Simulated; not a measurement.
# LaI2, r2SCAN: a self-consistent calculation at fixed positions

Program: an electronic-structure code (development build), plane waves with its own PAW datasets. The system is an isolated atom, molecule or cluster in a periodic box.

## Input

Lengths are in Å, energies in eV and positions fractional. Keys for the starting density, mixing and convergence are left out.

```yaml
crystal:
  lattice:
    - [12.232016, 0.0, 0.0]
    - [0.0, 8.529667, 0.0]
    - [0.0, 0.0, 10.542103]
  atoms:
    - { symbol: La, position: [0.436378947, 0.551201741, 0.363124863] }
    - { symbol: I, position: [0.687042625, 0.448798259, 0.397872995] }
    - { symbol: I, position: [0.312957375, 0.538717419, 0.636875137] }
kpoints:
  mp_grid: { grid: [1, 1, 1], shift: [0.0, 0.0, 0.0] }
magnetization:
  spin_polarized: false
scf:
  occupations: { method: gaussian, width: 0.0205 }
  lower_state_search: "off"
hamiltonian:
  pseudopotentials: { kind: paw }
  xc: r2scan
total_charge: 1
basis:
  ecutwfc: 500
```

## Result

- Free energy: -21318.6796 eV per cell, -7106.2265 eV per atom (its zero depends on the PAW datasets)
- Energy extrapolated to zero smearing: -21318.6796 eV per cell
- Valence electrons: 44
- k-points at the start of the run: 1
- Spin: not polarised

Electrons near each atom are the smooth valence density's integral over a sphere (radii in Å: La 1.40, I 1.40). The spheres may overlap, only waves up to 11 Å⁻¹ are summed, and the values aren't ionic charges.

| Atom | Electrons |
|---|---|
| La 1 | 7.98 |
| I 2 | 15.00 |
| I 3 | 15.00 |

Long-wave Fourier components of the smooth valence density, as its integral over the cell times exp(-iG·r), in electrons:

| h k l | d, Å | Re | Im |
|---|---|---|---|
| 1 0 0 | 12.232 | -21.3 | -3.46 |
| 0 0 1 | 10.542 | -29.8 | -4.05 |
| 0 1 0 | 8.530 | -38.8 | 1.51 |
| 1 0 1 | 7.986 | 31.4 | 5.00 |
| 1 0 -1 | 7.986 | -3.19 | -4.67 |
| 1 1 0 | 6.997 | 27.5 | 1.42 |
| 1 -1 0 | 6.997 | 9.82 | 5.10 |
| 0 1 1 | 6.631 | 22.5 | 2.96 |
| 0 1 -1 | 6.631 | 30.0 | -3.47 |
| 2 0 0 | 6.116 | -15.3 | 5.21 |
| 1 1 1 | 5.830 | -33.5 | -4.23 |
| 1 1 -1 | 5.830 | -3.54 | 5.46 |
| 1 -1 1 | 5.830 | -22.3 | -4.44 |
| 1 -1 -1 | 5.830 | 9.76 | 2.18 |

This state isn't known to be the ground state.
